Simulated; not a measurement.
# Al8Hg4Se16, a composed functional: a self-consistent calculation at fixed positions

Program: an electronic-structure code (development build), plane waves with its own PAW datasets. The cell is disordered. It was generated, and needn't be a real material.

## Input

Lengths are in Å, energies in eV and positions fractional. Keys for the starting density, mixing and convergence are left out.

```yaml
crystal:
  lattice:
    - [10.283581, 0.489331, -0.593737]
    - [0.966519, 7.500813, 0.771388]
    - [-1.154118, -1.014185, 9.49723]
  atoms:
    - { symbol: Al, position: [0.178933, 0.889446, 0.781252] }
    - { symbol: Al, position: [0.864255, 0.303626, 0.564745] }
    - { symbol: Al, position: [0.367489, 0.543837, 0.800141] }
    - { symbol: Al, position: [0.61004, 0.187245, 0.021563] }
    - { symbol: Hg, position: [0.312904, 0.110061, 0.603749] }
    - { symbol: Hg, position: [0.116927, 0.382518, 0.74832] }
    - { symbol: Hg, position: [0.653276, 0.642186, 0.555019] }
    - { symbol: Hg, position: [0.207481, 0.290193, 0.214994] }
    - { symbol: Se, position: [0.326191, 0.14215, 0.958552] }
    - { symbol: Se, position: [0.691134, 0.030045, 0.568587] }
    - { symbol: Se, position: [0.369953, 0.789749, 0.387705] }
    - { symbol: Se, position: [0.413509, 0.415036, 0.48326] }
    - { symbol: Se, position: [0.771086, 0.843074, 0.973017] }
    - { symbol: Se, position: [0.004713, 0.623166, 0.134147] }
    - { symbol: Se, position: [0.92344, 0.757768, 0.684432] }
    - { symbol: Se, position: [0.828033, 0.927489, 0.27715] }
    - { symbol: Se, position: [0.100262, 0.011468, 0.369026] }
    - { symbol: Se, position: [0.984926, 0.567951, 0.429632] }
    - { symbol: Se, position: [0.883053, 0.102606, 0.828932] }
    - { symbol: Se, position: [0.489505, 0.092537, 0.307656] }
    - { symbol: Se, position: [0.51333, 0.799324, 0.100627] }
    - { symbol: Se, position: [0.86255, 0.48871, 0.867534] }
    - { symbol: Se, position: [0.887636, 0.26761, 0.125291] }
    - { symbol: Se, position: [0.103246, 0.971121, 0.063076] }
    - { symbol: Al, position: [0.277319, 0.614683, 0.075352] }
    - { symbol: Al, position: [0.670862, 0.356524, 0.298252] }
    - { symbol: Al, position: [0.516169, 0.838835, 0.786044] }
    - { symbol: Al, position: [0.620738, 0.34034, 0.743814] }
kpoints:
  mp_grid: { grid: [2, 3, 2], shift: [0.5, 0.0, 0.0] }
magnetization:
  spin_polarized: false
scf:
  occupations: { method: fermi_dirac, width: 0.0403 }
  lower_state_search: "off"
hamiltonian:
  pseudopotentials: { kind: paw }
  xc: { exchange: r2scan, correlation: pbe }
basis:
  ecutwfc: 500
```

## Result

- Free energy: -147254.1807 eV per cell, -5259.0779 eV per atom (its zero depends on the PAW datasets)
- Energy extrapolated to zero smearing: -147254.1309 eV per cell
- Valence electrons: 360
- k-points at the start of the run: 6
- Spin: not polarised

Electrons near each atom are the smooth valence density's integral over a sphere (radii in Å: Al 1.40, Hg 1.40, Se 1.40). The spheres may overlap, only waves up to 11 Å⁻¹ are summed, and the values aren't ionic charges.

| Atom | Electrons |
|---|---|
| Al 1 | 1.55 |
| Al 2 | 1.59 |
| Al 3 | 1.64 |
| Al 4 | 1.56 |
| Hg 5 | 18.46 |
| Hg 6 | 18.49 |
| Hg 7 | 18.50 |
| Hg 8 | 18.40 |
| Se 9 | 14.80 |
| Se 10 | 14.77 |
| Se 11 | 14.69 |
| Se 12 | 14.78 |
| Se 13 | 14.76 |
| Se 14 | 14.72 |
| Se 15 | 14.74 |
| Se 16 | 14.65 |
| Se 17 | 14.68 |
| Se 18 | 14.67 |
| Se 19 | 14.76 |
| Se 20 | 14.70 |
| Se 21 | 14.73 |
| Se 22 | 14.75 |
| Se 23 | 14.74 |
| Se 24 | 14.78 |
| Al 25 | 1.53 |
| Al 26 | 1.55 |
| Al 27 | 1.58 |
| Al 28 | 1.62 |

Long-wave Fourier components of the smooth valence density, as its integral over the cell times exp(-iG·r), in electrons:

| h k l | d, Å | Re | Im |
|---|---|---|---|
| 1 0 0 | 9.998 | 38.3 | 0.27 |
| 0 0 1 | 9.460 | -9.92 | -19.0 |
| 1 0 -1 | 7.591 | 62.8 | -0.08 |
| 0 1 0 | 7.494 | 35.8 | -4.14 |
| 1 1 0 | 6.544 | -69.9 | -5.75 |
| 1 0 1 | 6.324 | 14.9 | 17.5 |
| 0 1 1 | 5.908 | 20.1 | -31.1 |
| 0 1 -1 | 5.841 | 4.29 | 13.8 |
| 1 1 -1 | 5.677 | -0.55 | -4.44 |
| 1 -1 0 | 5.567 | 28.0 | -0.06 |
| 1 1 1 | 5.129 | -2.13 | -28.5 |
| 1 -1 -1 | 5.045 | -12.4 | 3.68 |
| 2 0 0 | 4.999 | 6.04 | 38.5 |
| 2 0 -1 | 4.793 | 5.05 | 40.3 |

This state isn't known to be the ground state.
